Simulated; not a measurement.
# Na2Yb2S4, PBE +U: a self-consistent calculation at fixed positions

Program: an electronic-structure code (development build), plane waves with its own PAW datasets. The cell is a known structure type with other elements put in, at an estimated volume. It was generated, and needn't be a real material.

## Input

Lengths are in Å, energies in eV and positions fractional. Keys for the starting density, mixing and convergence are left out.

```yaml
crystal:
  lattice:
    - [0.0, 6.90994606, 0.0]
    - [3.98946218, 0.0, 0.0]
    - [-1.99473109, 1.15165396, 6.58582386]
  atoms:
    - { symbol: Na, position: [0.0, 0.0, 0.0] }
    - { symbol: Na, position: [0.5, 0.5, 0.0] }
    - { symbol: Yb, position: [0.25, 0.25, 0.5], spin: 1.0 }
    - { symbol: Yb, position: [0.75, 0.75, 0.5], spin: -1.0 }
    - { symbol: S, position: [0.37834, 0.86498, 0.72996] }
    - { symbol: S, position: [0.87834, 0.36498, 0.72996] }
    - { symbol: S, position: [0.12166, 0.63502, 0.27004] }
    - { symbol: S, position: [0.62166, 0.13502, 0.27004] }
kpoints:
  mp_grid: { grid: [3, 5, 3], shift: [0.0, 0.0, 0.5] }
magnetization:
  spin_polarized: true
scf:
  occupations: { method: fermi_dirac }
hamiltonian:
  pseudopotentials: { kind: paw }
  xc: pbe
  hubbard:
    projectors: all-electron-ortho-atomic
    sites:
      - { species: Yb, l: f, u_eff: 6.59 }
      - { species: S, l: p, u_eff: 0.0 }
    v: [{ species: [Yb, S], l: [f, p], v: 0.57, r_cut: 3.308 }]
basis:
  ecutwfc: 420
```

## Result

- Free energy: -34182.2285 eV per cell, -4272.7786 eV per atom (its zero depends on the PAW datasets)
- Energy extrapolated to zero smearing: -34182.2124 eV per cell
- Valence electrons: 90
- k-points at the start of the run: 23
- Spin: collinear
- Total spin moment of the cell: about 0.0 μB

Electrons near each atom are the smooth valence density's integral over a sphere (radii in Å: Na 1.40, Yb 1.40, S 1.32). The spheres may overlap, only waves up to 11 Å⁻¹ are summed, and the values aren't ionic charges. The spin moments are the program's own, from other spheres that don't overlap.

| Atom | Electrons | Spin moment, μB |
|---|---|---|
| Na 1 | 8.25 | 0.00 |
| Na 2 | 8.25 | 0.00 |
| Yb 3 | 21.86 | 0.84 |
| Yb 4 | 21.86 | -0.84 |
| S 5 | 5.38 | 0.01 |
| S 6 | 5.38 | -0.01 |
| S 7 | 5.38 | 0.01 |
| S 8 | 5.38 | -0.01 |

Long-wave Fourier components of the smooth valence density, as the integral over the cell of the density times exp(-iG·r), in electrons:

| h k l | d, Å | Re | Im |
|---|---|---|---|
| 0 0 1 | 6.586 | -29.4 | 0.00 |
| 1 1 0 | 3.403 | -20.3 | 0.00 |
| 1 -1 1 | 3.403 | -20.3 | 0.00 |
| 2 0 0 | 3.403 | -20.3 | 0.00 |
| 0 0 2 | 3.293 | 36.0 | 0.00 |
| 1 1 -1 | 3.261 | 35.5 | 0.00 |
| 1 -1 0 | 3.261 | 35.5 | 0.00 |
| 2 0 1 | 3.261 | 35.5 | 0.00 |
| 2 0 -1 | 2.831 | 53.9 | 0.00 |
| 1 1 1 | 2.831 | 53.9 | 0.00 |
| 1 -1 2 | 2.831 | 53.9 | 0.00 |
| 1 1 -2 | 2.601 | -15.4 | 0.00 |
| 1 -1 -1 | 2.601 | -15.4 | 0.00 |
| 2 0 2 | 2.601 | -15.4 | 0.00 |

This state isn't known to be the ground state.
